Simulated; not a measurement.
# Gd3Pd7P4, PBE: a self-consistent calculation at fixed positions

Program: an electronic-structure code (development build), plane waves with its own PAW datasets. The cell is strained, with displaced atoms. It was generated, and needn't be a real material.

## Input

Lengths are in Å, energies in eV and positions fractional. Keys for the starting density, mixing and convergence are left out.

```yaml
crystal:
  lattice:
    - [0.17263, 4.052, -0.130994]
    - [7.581252, -1.694727, -0.116009]
    - [-1.907562, 2.18126, -7.666685]
  atoms:
    - { symbol: Gd, position: [0.677473, 0.637758, 0.314977] }
    - { symbol: Gd, position: [0.382948, 0.342191, 0.676941] }
    - { symbol: Gd, position: [0.975908, 0.000727, 0.001073] }
    - { symbol: Pd, position: [0.446099, 0.244213, 0.25475] }
    - { symbol: Pd, position: [0.404657, 0.736257, 0.73483] }
    - { symbol: Pd, position: [0.42762, 0.998993, 0.328414] }
    - { symbol: Pd, position: [0.654596, 0.017666, 0.633574] }
    - { symbol: Pd, position: [0.19524, 0.403751, 0.113284] }
    - { symbol: Pd, position: [0.874602, 0.57307, 0.877998] }
    - { symbol: Pd, position: [0.001873, 0.522137, 0.49836] }
    - { symbol: P, position: [0.413389, 0.771333, 0.058901] }
    - { symbol: P, position: [0.644721, 0.237772, 0.933219] }
    - { symbol: P, position: [0.130019, 0.803464, 0.607754] }
    - { symbol: P, position: [0.943303, 0.180774, 0.408675] }
kpoints:
  mp_grid: { grid: [5, 3, 3], shift: [0.0, 0.0, 0.0] }
magnetization:
  spin_polarized: false
scf:
  occupations: { method: fermi_dirac }
  lower_state_search: "off"
hamiltonian:
  pseudopotentials: { kind: paw }
  xc: pbe
basis:
  ecutwfc: 420
```

## Result

- Free energy: -79814.4700 eV per cell, -5701.0336 eV per atom (its zero depends on the PAW datasets)
- Energy extrapolated to zero smearing: -79813.1889 eV per cell
- Valence electrons: 200
- k-points at the start of the run: 23
- Spin: not polarised

Electrons near each atom are the smooth valence density's integral over a sphere (radii in Å: Gd 1.40, Pd 1.40, P 1.39). The spheres may overlap, only waves up to 11 Å⁻¹ are summed, and the values aren't ionic charges.

| Atom | Electrons |
|---|---|
| Gd 1 | 15.96 |
| Gd 2 | 15.97 |
| Gd 3 | 15.99 |
| Pd 4 | 18.14 |
| Pd 5 | 17.99 |
| Pd 6 | 17.85 |
| Pd 7 | 17.50 |
| Pd 8 | 17.48 |
| Pd 9 | 17.41 |
| Pd 10 | 17.70 |
| P 11 | 4.65 |
| P 12 | 4.73 |
| P 13 | 5.81 |
| P 14 | 5.16 |

Long-wave Fourier components of the smooth valence density, as its integral over the cell times exp(-iG·r), in electrons:

| h k l | d, Å | Re | Im |
|---|---|---|---|
| 0 0 1 | 7.635 | -9.54 | -1.75 |
| 0 1 0 | 7.436 | -11.8 | -2.74 |
| 0 1 -1 | 6.087 | 19.2 | 1.31 |
| 0 1 1 | 4.795 | -20.6 | -6.44 |
| 1 0 0 | 3.866 | -18.4 | -5.86 |
| 1 0 1 | 3.863 | 13.4 | 3.03 |
| 0 0 2 | 3.818 | -18.0 | -4.55 |
| 1 -1 1 | 3.795 | 8.90 | -10.9 |
| 0 1 -2 | 3.774 | 18.2 | 4.73 |
| 0 2 0 | 3.718 | 22.5 | -8.93 |
| 0 2 -1 | 3.701 | 0.48 | 10.7 |
| 1 -1 0 | 3.590 | -6.21 | -1.55 |
| 1 1 0 | 3.290 | -37.1 | 13.9 |
| 1 -1 2 | 3.234 | 30.3 | 1.76 |

This state isn't known to be the ground state.
